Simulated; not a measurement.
# N4Cl4Sr8Cd, a composed functional: a self-consistent calculation at fixed positions

Program: an electronic-structure code (development build), plane waves with its own PAW datasets. The cell is a crystal's, with a point defect. It was generated, and needn't be a real material.

## Input

Lengths are in Å, energies in eV and positions fractional. Keys for the starting density, mixing and convergence are left out.

```yaml
crystal:
  lattice:
    - [3.803229, 7.120744, -0.165747]
    - [-3.830854, 7.136694, -0.075568]
    - [1.825447, 1.059343, 7.064481]
  atoms:
    - { symbol: "N", position: [0.01728, 0.23434, 0.487921] }
    - { symbol: "N", position: [0.01092, 0.743021, 0.511724] }
    - { symbol: "N", position: [0.463767, 0.27233, 0.50843] }
    - { symbol: "N", position: [0.492856, 0.757431, 0.508306] }
    - { symbol: Cl, position: [0.991433, 0.011879, 0.015197] }
    - { symbol: Cl, position: [0.997105, 0.49177, 0.00857] }
    - { symbol: Cl, position: [0.515605, 0.005541, 0.991329] }
    - { symbol: Cl, position: [0.505303, 0.459402, 0.970539] }
    - { symbol: Sr, position: [0.255913, 0.100615, 0.704414] }
    - { symbol: Sr, position: [0.263267, 0.612079, 0.711427] }
    - { symbol: Sr, position: [0.779391, 0.082924, 0.699724] }
    - { symbol: Sr, position: [0.798307, 0.577752, 0.703599] }
    - { symbol: Sr, position: [0.224441, 0.406647, 0.322775] }
    - { symbol: Sr, position: [0.240795, 0.869993, 0.307667] }
    - { symbol: Sr, position: [0.709767, 0.39586, 0.328172] }
    - { symbol: Sr, position: [0.736073, 0.894008, 0.31965] }
    - { symbol: Cd, position: [0.619794, 0.715408, 0.082867] }
kpoints:
  mp_grid: { grid: [3, 3, 3], shift: [0.0, 0.0, 0.5] }
magnetization:
  spin_polarized: false
scf:
  occupations: { method: fermi_dirac }
  lower_state_search: "off"
hamiltonian:
  pseudopotentials: { kind: paw }
  xc: { exchange: { pbe: 0.75, rpbe: 0.25 }, correlation: lyp }
total_charge: 2
basis:
  ecutwfc: 420
```

## Result

- Free energy: -42515.0835 eV per cell, -2500.8873 eV per atom (its zero depends on the PAW datasets)
- Energy extrapolated to zero smearing: -42514.9427 eV per cell
- Valence electrons: 146
- k-points at the start of the run: 14
- Spin: not polarised

Electrons near each atom are the smooth valence density's integral over a sphere (radii in Å: N 1.02, Cl 1.28, Sr 1.40, Cd 1.40). The spheres may overlap, only waves up to 11 Å⁻¹ are summed, and the values aren't ionic charges.

| Atom | Electrons |
|---|---|
| N 1 | 4.62 |
| N 2 | 4.70 |
| N 3 | 4.63 |
| N 4 | 4.61 |
| Cl 5 | 6.22 |
| Cl 6 | 6.28 |
| Cl 7 | 6.38 |
| Cl 8 | 6.23 |
| Sr 9 | 8.08 |
| Sr 10 | 8.10 |
| Sr 11 | 8.07 |
| Sr 12 | 8.11 |
| Sr 13 | 8.15 |
| Sr 14 | 8.15 |
| Sr 15 | 8.09 |
| Sr 16 | 8.08 |
| Cd 17 | 19.15 |

Long-wave Fourier components of the smooth valence density, as its integral over the cell times exp(-iG·r), in electrons:

| h k l | d, Å | Re | Im |
|---|---|---|---|
| 0 0 1 | 7.103 | -2.79 | -6.30 |
| 1 1 0 | 7.068 | -7.88 | -12.6 |
| 0 1 0 | 6.663 | -4.99 | 16.9 |
| 1 0 0 | 6.473 | -11.1 | 10.7 |
| 1 0 1 | 5.589 | -5.35 | 19.6 |
| 1 1 1 | 5.376 | -14.8 | -8.48 |
| 0 1 -1 | 5.277 | -11.2 | 10.9 |
| 1 1 -1 | 4.710 | -0.42 | -15.4 |
| 0 1 1 | 4.528 | 6.72 | 13.6 |
| 1 0 -1 | 4.250 | -16.1 | 5.28 |
| 1 2 0 | 4.041 | 15.0 | -5.11 |
| 2 1 0 | 3.915 | 12.8 | 1.96 |
| 2 1 1 | 3.831 | 16.5 | -7.74 |
| 1 -1 0 | 3.707 | 12.3 | 8.75 |

This state isn't known to be the ground state.
